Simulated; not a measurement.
# N8, a composed functional: a self-consistent calculation at fixed positions

Program: an electronic-structure code (development build), plane waves with its own PAW datasets. The cell is strained, with displaced atoms. It was generated, and needn't be a real material.

## Input

Lengths are in Å, energies in eV and positions fractional. Keys for the starting density, mixing and convergence are left out.

```yaml
crystal:
  lattice:
    - [5.77867151, 0.01672423, -0.00132454]
    - [0.01672423, 5.65615206, -0.0382517]
    - [-0.00132454, -0.0382517, 5.72984927]
  atoms:
    - { symbol: "N", position: [0.0547962, 0.05887236, 0.05061728] }
    - { symbol: "N", position: [0.44592411, 0.93823454, 0.54437216] }
    - { symbol: "N", position: [0.5604853, 0.44475935, 0.94568222] }
    - { symbol: "N", position: [0.95389648, 0.5674833, 0.44175775] }
    - { symbol: "N", position: [0.941097, 0.95052676, 0.94830832] }
    - { symbol: "N", position: [0.54578789, 0.03994244, 0.45064758] }
    - { symbol: "N", position: [0.43835271, 0.5496658, 0.06188146] }
    - { symbol: "N", position: [0.04544533, 0.45188952, 0.56138356] }
kpoints:
  mp_grid: { grid: [2, 2, 2], shift: [0, 0, 0] }
magnetization:
  spin_polarized: false
scf:
  occupations: { method: fermi_dirac, width: 0.0125 }
hamiltonian:
  pseudopotentials: { kind: paw }
  xc:
    exchange: pbe
    correlation: pbe
    exx: { coeff: 0.447, omega: 0.216 }
basis:
  ecutwfc: 420
```

## Result

The hybrid ran on the mesh above. Its free energy and density were then corrected to a 3×3×3 mesh, by adding the change that a PBE run showed between the two meshes.

- Free energy: -3068.6891 eV per cell, -383.5861 eV per atom (its zero depends on the PAW datasets)
- Valence electrons: 40
- k-points at the start of the run: 8
- Spin: not polarised

Electrons near each atom are the smooth valence density's integral over a sphere (radii in Å: N 1.02). The spheres may overlap, only waves up to 11 Å⁻¹ are summed, and the values aren't ionic charges.

| Atom | Electrons |
|---|---|
| N 1 | 5.65 |
| N 2 | 6.02 |
| N 3 | 5.42 |
| N 4 | 5.58 |
| N 5 | 5.65 |
| N 6 | 6.02 |
| N 7 | 5.42 |
| N 8 | 5.58 |

Long-wave Fourier components of the smooth valence density, as its integral over the cell times exp(-iG·r), in electrons:

| h k l | d, Å | Re | Im |
|---|---|---|---|
| 1 0 0 | 5.779 | 0.16 | -0.12 |
| 0 0 1 | 5.729 | -0.07 | -0.22 |
| 0 1 0 | 5.656 | 0.13 | 0.68 |
| 1 0 -1 | 4.069 | 0.78 | -0.11 |
| 1 0 1 | 4.068 | 0.00 | 0.63 |
| 1 1 0 | 4.054 | -0.31 | -0.06 |
| 0 1 -1 | 4.052 | -0.61 | -1.20 |
| 1 -1 0 | 4.030 | -0.37 | 0.20 |
| 0 1 1 | 3.998 | 0.12 | -1.33 |
| 1 1 -1 | 3.325 | 23.1 | 0.17 |
| 1 -1 1 | 3.311 | 23.3 | 0.06 |
| 1 1 1 | 3.294 | 23.3 | 0.21 |
| 1 -1 -1 | 3.282 | 23.1 | 0.39 |
| 2 0 0 | 2.889 | 19.4 | 0.44 |

This state isn't known to be the ground state.
